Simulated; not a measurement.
# ThSe, PBE: a self-consistent calculation at fixed positions

Program: an electronic-structure code (development build), plane waves with its own PAW datasets. The cell is a known structure type with other elements put in, then strained and with its atoms displaced. It was generated, and needn't be a real material.

## Input

Lengths are in Å, energies in eV and positions fractional. Keys for the starting density, mixing and convergence are left out.

```yaml
crystal:
  lattice:
    - [3.777261, -0.047624, 0.034885]
    - [-0.047624, 3.709467, -0.039447]
    - [0.034885, -0.039447, 3.685913]
  atoms:
    - { symbol: Th, position: [0.036196, 0.032774, 0.919137] }
    - { symbol: Se, position: [0.454312, 0.522762, 0.373412] }
kpoints:
  mp_grid: { grid: [5, 5, 5], shift: [0.5, 0.5, 0.0] }
magnetization:
  spin_polarized: false
scf:
  occupations: { method: fermi_dirac }
  lower_state_search: "off"
hamiltonian:
  pseudopotentials: { kind: paw }
  xc: pbe
basis:
  ecutwfc: 420
```

## Result

- Free energy: -18705.2489 eV per cell, -9352.6244 eV per atom (its zero depends on the PAW datasets)
- Energy extrapolated to zero smearing: -18705.2248 eV per cell
- Valence electrons: 28
- k-points at the start of the run: 63
- Spin: not polarised

Electrons near each atom are the smooth valence density's integral over a sphere (radii in Å: Th 1.40, Se 1.40). The spheres may overlap, only waves up to 11 Å⁻¹ are summed, and the values aren't ionic charges.

| Atom | Electrons |
|---|---|
| Th 1 | 8.59 |
| Se 2 | 15.16 |

Long-wave Fourier components of the smooth valence density, as the integral over the cell of the density times exp(-iG·r), in electrons:

| h k l | d, Å | Re | Im |
|---|---|---|---|
| 1 0 0 | 3.776 | -6.36 | -4.85 |
| 0 1 0 | 3.708 | -6.75 | 0.61 |
| 0 0 1 | 3.685 | -3.81 | -6.13 |
| 1 -1 0 | 2.679 | 12.1 | 4.14 |
| 1 0 1 | 2.662 | 7.41 | 9.61 |
| 0 1 -1 | 2.642 | 7.97 | -9.85 |
| 1 0 -1 | 2.613 | 10.6 | -6.62 |
| 1 1 0 | 2.613 | 12.2 | 0.28 |
| 0 1 1 | 2.587 | 10.3 | 6.72 |
| 1 -1 1 | 2.197 | -1.58 | -7.27 |
| 1 -1 -1 | 2.139 | -6.57 | 2.29 |
| 1 1 -1 | 2.134 | -5.78 | 3.94 |
| 1 1 1 | 2.129 | -3.58 | -6.50 |
| 2 0 0 | 1.888 | 6.88 | 3.59 |

This state isn't known to be the ground state.
